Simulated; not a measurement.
# O8Cu4Ag4, PBE +U: a self-consistent calculation at fixed positions

Program: an electronic-structure code (development build), plane waves with its own PAW datasets. The cell matches entry 1509290 of the Crystallography Open Database, at 0.975 times its volume per atom.

## Input

Lengths are in Å, energies in eV and positions fractional. Keys for the starting density, mixing and convergence are left out.

```yaml
crystal:
  lattice:
    - [3.94416465, 0.0, 5.72824237]
    - [0.0, 2.78295417, 0.0]
    - [7.69005548, 0.0, -5.72824237]
  atoms:
    - { symbol: O, position: [0.3265, 0.504, 0.9704] }
    - { symbol: O, position: [0.8265, 0.504, 0.4704] }
    - { symbol: O, position: [0.4235, 0.004, 0.2796] }
    - { symbol: O, position: [0.9235, 0.004, 0.7796] }
    - { symbol: O, position: [0.1735, 0.496, 0.5296] }
    - { symbol: O, position: [0.6735, 0.496, 0.0296] }
    - { symbol: O, position: [0.0765, 0.996, 0.2204] }
    - { symbol: O, position: [0.5765, 0.996, 0.7204] }
    - { symbol: Cu, position: [0.0, 0.0, 0.5] }
    - { symbol: Cu, position: [0.5, 0.0, 0.0] }
    - { symbol: Cu, position: [0.25, 0.5, 0.25] }
    - { symbol: Cu, position: [0.75, 0.5, 0.75] }
    - { symbol: Ag, position: [0.0, 0.0, 0.0] }
    - { symbol: Ag, position: [0.5, 0.0, 0.5] }
    - { symbol: Ag, position: [0.25, 0.5, 0.75] }
    - { symbol: Ag, position: [0.75, 0.5, 0.25] }
kpoints:
  mp_grid: { grid: [3, 6, 2], shift: [0.5, 0.5, 0.5] }
magnetization:
  spin_polarized: true
scf:
  occupations: { method: fermi_dirac }
hamiltonian:
  pseudopotentials: { kind: paw }
  xc: pbe
  hubbard:
    projectors: all-electron-ortho-atomic
    sites: [{ species: Cu, l: d, u_eff: 1.67 }]
basis:
  ecutwfc: 420
```

## Result

- Free energy: -61385.9886 eV per cell, -3836.6243 eV per atom (its zero depends on the PAW datasets)
- Energy extrapolated to zero smearing: -61385.9139 eV per cell
- Valence electrons: 200
- k-points at the start of the run: 9
- Spin: collinear, with every site's spin moment under 0.01 μB

Electrons near each atom are the smooth valence density's integral over a sphere (radii in Å: O 0.95, Cu 1.40, Ag 1.40). The spheres may overlap, only waves up to 11 Å⁻¹ are summed, and the values aren't ionic charges.

| Atom | Electrons |
|---|---|
| O 1 | 5.61 |
| O 2 | 5.61 |
| O 3 | 5.61 |
| O 4 | 5.61 |
| O 5 | 5.61 |
| O 6 | 5.61 |
| O 7 | 5.61 |
| O 8 | 5.61 |
| Cu 9 | 19.67 |
| Cu 10 | 19.67 |
| Cu 11 | 19.67 |
| Cu 12 | 19.67 |
| Ag 13 | 18.06 |
| Ag 14 | 18.06 |
| Ag 15 | 18.06 |
| Ag 16 | 18.06 |

Long-wave Fourier components of the smooth valence density, as its integral over the cell times exp(-iG·r), in electrons:

| h k l | d, Å | Re | Im |
|---|---|---|---|
| 1 0 1 | 5.529 | -15.5 | 0.00 |
| 1 0 -3 | 2.944 | -37.1 | 0.00 |
| 2 0 -2 | 2.864 | 97.0 | 0.00 |
| 2 0 2 | 2.764 | 75.2 | 0.00 |
| 1 1 -1 | 2.503 | 9.56 | 0.00 |
| 1 -1 -1 | 2.503 | 9.56 | 0.00 |
| 1 1 1 | 2.486 | 0.74 | 0.00 |
| 1 -1 1 | 2.486 | -0.74 | 0.00 |
| 0 1 2 | 2.406 | 65.7 | 0.00 |
| 0 1 -2 | 2.406 | 65.7 | 0.00 |
| 0 0 4 | 2.396 | 115 | 0.00 |
| 3 0 -1 | 2.271 | 17.3 | 0.00 |
| 2 1 0 | 2.172 | 101 | 0.00 |
| 2 -1 0 | 2.172 | 101 | 0.00 |

This state isn't known to be the ground state.
